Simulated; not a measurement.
# Zn2CdAu, r2SCAN: a self-consistent calculation at fixed positions

Program: an electronic-structure code (development build), plane waves with its own PAW datasets. The cell is a known structure type with other elements put in, then strained and with its atoms displaced. It was generated, and needn't be a real material.

## Input

Lengths are in Å, energies in eV and positions fractional. Keys for the starting density, mixing and convergence are left out.

```yaml
crystal:
  lattice:
    - [0.026913, 3.230108, 3.001284]
    - [3.23941, -0.00242, 3.030618]
    - [3.388632, 3.408663, -0.151642]
  atoms:
    - { symbol: Zn, position: [0.318439, 0.29415, 0.193636] }
    - { symbol: Zn, position: [0.736595, 0.820848, 0.714581] }
    - { symbol: Cd, position: [0.014434, 0.969606, 0.949958] }
    - { symbol: Au, position: [0.443448, 0.584416, 0.451318] }
kpoints:
  mp_grid: { grid: [5, 5, 5], shift: [0.5, 0.0, 0.5] }
magnetization:
  spin_polarized: false
scf:
  occupations: { method: gaussian, width: 0.0618 }
  lower_state_search: "off"
hamiltonian:
  pseudopotentials: { kind: paw }
  xc: r2scan
basis:
  ecutwfc: 500
```

## Result

- Free energy: -28082.7464 eV per cell, -7020.6866 eV per atom (its zero depends on the PAW datasets)
- Energy extrapolated to zero smearing: -28082.7452 eV per cell
- Valence electrons: 63
- k-points at the start of the run: 63
- Spin: not polarised

Electrons near each atom are the smooth valence density's integral over a sphere (radii in Å: Zn 1.40, Cd 1.40, Au 1.40). The spheres may overlap, only waves up to 11 Å⁻¹ are summed, and the values aren't ionic charges.

| Atom | Electrons |
|---|---|
| Zn 1 | 11.34 |
| Zn 2 | 11.31 |
| Cd 3 | 18.94 |
| Au 4 | 17.96 |

Long-wave Fourier components of the smooth valence density, as its integral over the cell times exp(-iG·r), in electrons:

| h k l | d, Å | Re | Im |
|---|---|---|---|
| 0 0 1 | 3.916 | 2.50 | 0.91 |
| 0 1 0 | 3.689 | 4.53 | 9.26 |
| 1 1 1 | 3.673 | 2.23 | 3.83 |
| 1 0 0 | 3.644 | -2.41 | -5.28 |
| 1 0 1 | 3.313 | 6.65 | 9.03 |
| 0 1 1 | 3.295 | 7.37 | 5.39 |
| 1 1 0 | 3.087 | 11.0 | 7.93 |
| 1 1 2 | 2.399 | 31.3 | 12.0 |
| 0 1 -1 | 2.323 | 28.1 | -16.5 |
| 1 0 -1 | 2.295 | 30.5 | -9.79 |
| 1 -1 0 | 2.279 | 28.7 | 6.16 |
| 1 2 1 | 2.213 | 27.4 | -5.17 |
| 2 1 1 | 2.199 | 28.6 | 1.84 |
| 1 0 2 | 2.053 | 5.55 | -0.53 |

This state isn't known to be the ground state.
